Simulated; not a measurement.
# Sr2MoMgO6, PBE: a self-consistent calculation at fixed positions

Program: an electronic-structure code (development build), plane waves with its own PAW datasets. The cell is strained, with displaced atoms. It was generated, and needn't be a real material.

## Input

Lengths are in Å, energies in eV and positions fractional. Keys for the starting density, mixing and convergence are left out.

```yaml
crystal:
  lattice:
    - [-0.084239, 5.328086, -0.165398]
    - [5.713273, -0.084627, 0.120929]
    - [2.726544, 2.738811, -4.06424]
  atoms:
    - { symbol: Sr, position: [0.277632, 0.773171, 0.507288] }
    - { symbol: Sr, position: [0.759181, 0.195052, 0.54765] }
    - { symbol: Mo, position: [0.969738, 0.010837, 0.024794] }
    - { symbol: Mg, position: [0.533305, 0.546061, 0.975357] }
    - { symbol: O, position: [0.224643, 0.208013, 0.553887] }
    - { symbol: O, position: [0.72458, 0.772827, 0.485418] }
    - { symbol: O, position: [0.243875, 0.268204, 0.072343] }
    - { symbol: O, position: [0.797595, 0.746751, 0.974827] }
    - { symbol: O, position: [0.306698, 0.844679, 0.931816] }
    - { symbol: O, position: [0.741416, 0.22045, 0.013483] }
kpoints:
  mp_grid: { grid: [4, 4, 5], shift: [0.0, 0.0, 0.0] }
magnetization:
  spin_polarized: true
  magnetic_field: 295.64
scf:
  occupations: { method: fermi_dirac }
hamiltonian:
  pseudopotentials: { kind: paw }
  xc: pbe
basis:
  ecutwfc: 420
```

## Result

- Free energy: -17381.0829 eV per cell, -1738.1083 eV per atom (its zero depends on the PAW datasets)
- Energy extrapolated to zero smearing: -17381.0828 eV per cell
- Valence electrons: 80
- k-points at the start of the run: 42
- Spin: collinear, with every site's spin moment under 0.01 μB

Electrons near each atom are the smooth valence density's integral over a sphere (radii in Å: Sr 1.40, Mo 1.40, Mg 1.40, O 0.95). The spheres may overlap, only waves up to 11 Å⁻¹ are summed, and the values aren't ionic charges.

| Atom | Electrons |
|---|---|
| Sr 1 | 8.14 |
| Sr 2 | 8.24 |
| Mo 3 | 13.98 |
| Mg 4 | 10.38 |
| O 5 | 5.72 |
| O 6 | 5.80 |
| O 7 | 5.68 |
| O 8 | 5.80 |
| O 9 | 5.75 |
| O 10 | 5.84 |

Long-wave Fourier components of the smooth valence density, as its integral over the cell times exp(-iG·r), in electrons:

| h k l | d, Å | Re | Im |
|---|---|---|---|
| 0 1 0 | 4.753 | 11.4 | 1.31 |
| 0 1 1 | 4.571 | -2.19 | -0.17 |
| 1 0 1 | 4.566 | 2.49 | 1.38 |
| 1 0 0 | 4.325 | 0.62 | 3.55 |
| 0 0 1 | 4.034 | 14.9 | 3.40 |
| 1 -1 0 | 3.948 | 15.3 | 5.28 |
| 1 1 1 | 3.837 | 15.1 | 1.72 |
| 1 -1 1 | 2.930 | 14.8 | -4.55 |
| 0 2 1 | 2.854 | 14.9 | -1.03 |
| 1 1 2 | 2.801 | 15.1 | -2.05 |
| 1 1 0 | 2.760 | 10.8 | -5.40 |
| 1 -1 -1 | 2.725 | 11.8 | 1.46 |
| 2 0 1 | 2.660 | 12.4 | 2.61 |
| 1 -2 0 | 2.474 | -6.68 | -0.37 |

This state isn't known to be the ground state.
